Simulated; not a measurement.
# CH3F, r2SCAN: a self-consistent calculation at fixed positions

Program: an electronic-structure code (development build), plane waves with its own PAW datasets. The system is an isolated atom, molecule or cluster in a periodic box.

## Input

Lengths are in Å, energies in eV and positions fractional. Keys for the starting density, mixing and convergence are left out.

```yaml
crystal:
  lattice:
    - [9.212083, 0.0, 0.0]
    - [0.0, 9.292128, 0.0]
    - [0.0, 0.0, 9.175764]
  atoms:
    - { symbol: C, position: [0.524518196, 0.50912199, 0.487915887], spin: 0.5 }
    - { symbol: H, position: [0.589474829, 0.575658114, 0.419374277], spin: 0.0 }
    - { symbol: F, position: [0.410525171, 0.583414273, 0.533061877], spin: 0.5 }
    - { symbol: H, position: [0.58688233, 0.477397762, 0.580625723], spin: 0.0 }
    - { symbol: H, position: [0.486268929, 0.416585727, 0.42903751], spin: 0.0 }
kpoints:
  mp_grid: { grid: [1, 1, 1], shift: [0.0, 0.0, 0.0] }
magnetization:
  spin_polarized: true
scf:
  occupations: { method: fermi_dirac, width: 0.0233 }
hamiltonian:
  pseudopotentials: { kind: paw }
  xc: r2scan
basis:
  ecutwfc: 500
total_charge: 1
```

## Result

- Free energy: -1098.7722 eV per cell, -219.7544 eV per atom (its zero depends on the PAW datasets)
- Energy extrapolated to zero smearing: -1098.7722 eV per cell
- Valence electrons: 13
- k-points at the start of the run: 1
- Spin: collinear
- Total spin moment of the cell: about 1.0 μB

Electrons near each atom are the smooth valence density's integral over a sphere (radii in Å: C 1.06, H 0.66, F 0.96). The spheres may overlap, only waves up to 11 Å⁻¹ are summed, and the values aren't ionic charges. The spin moments are the program's own, from other spheres that don't overlap.

| Atom | Electrons | Spin moment, μB |
|---|---|---|
| C 1 | 5.00 | 0.05 |
| H 2 | 0.78 | 0.13 |
| F 3 | 6.67 | 0.37 |
| H 4 | 0.85 | 0.05 |
| H 5 | 0.87 | 0.02 |

Long-wave Fourier components of the smooth valence density, as its integral over the cell times exp(-iG·r), in electrons:

| h k l | d, Å | Re | Im |
|---|---|---|---|
| 0 1 0 | 9.292 | -11.5 | 3.34 |
| 1 0 0 | 9.212 | -11.2 | -2.26 |
| 0 0 1 | 9.176 | -12.1 | 0.78 |
| 1 1 0 | 6.542 | 11.5 | -0.93 |
| 1 -1 0 | 6.542 | 8.38 | 4.50 |
| 0 1 1 | 6.529 | 10.0 | -3.83 |
| 0 1 -1 | 6.529 | 11.3 | -2.53 |
| 1 0 1 | 6.501 | 11.2 | 1.65 |
| 1 0 -1 | 6.501 | 9.77 | 2.78 |
| 1 1 1 | 5.327 | -10.8 | 1.73 |
| 1 1 -1 | 5.327 | -10.7 | -0.08 |
| 1 -1 1 | 5.327 | -8.88 | -4.32 |
| 1 -1 -1 | 5.327 | -6.64 | -4.36 |
| 0 2 0 | 4.646 | 7.57 | -5.33 |

This state isn't known to be the ground state.
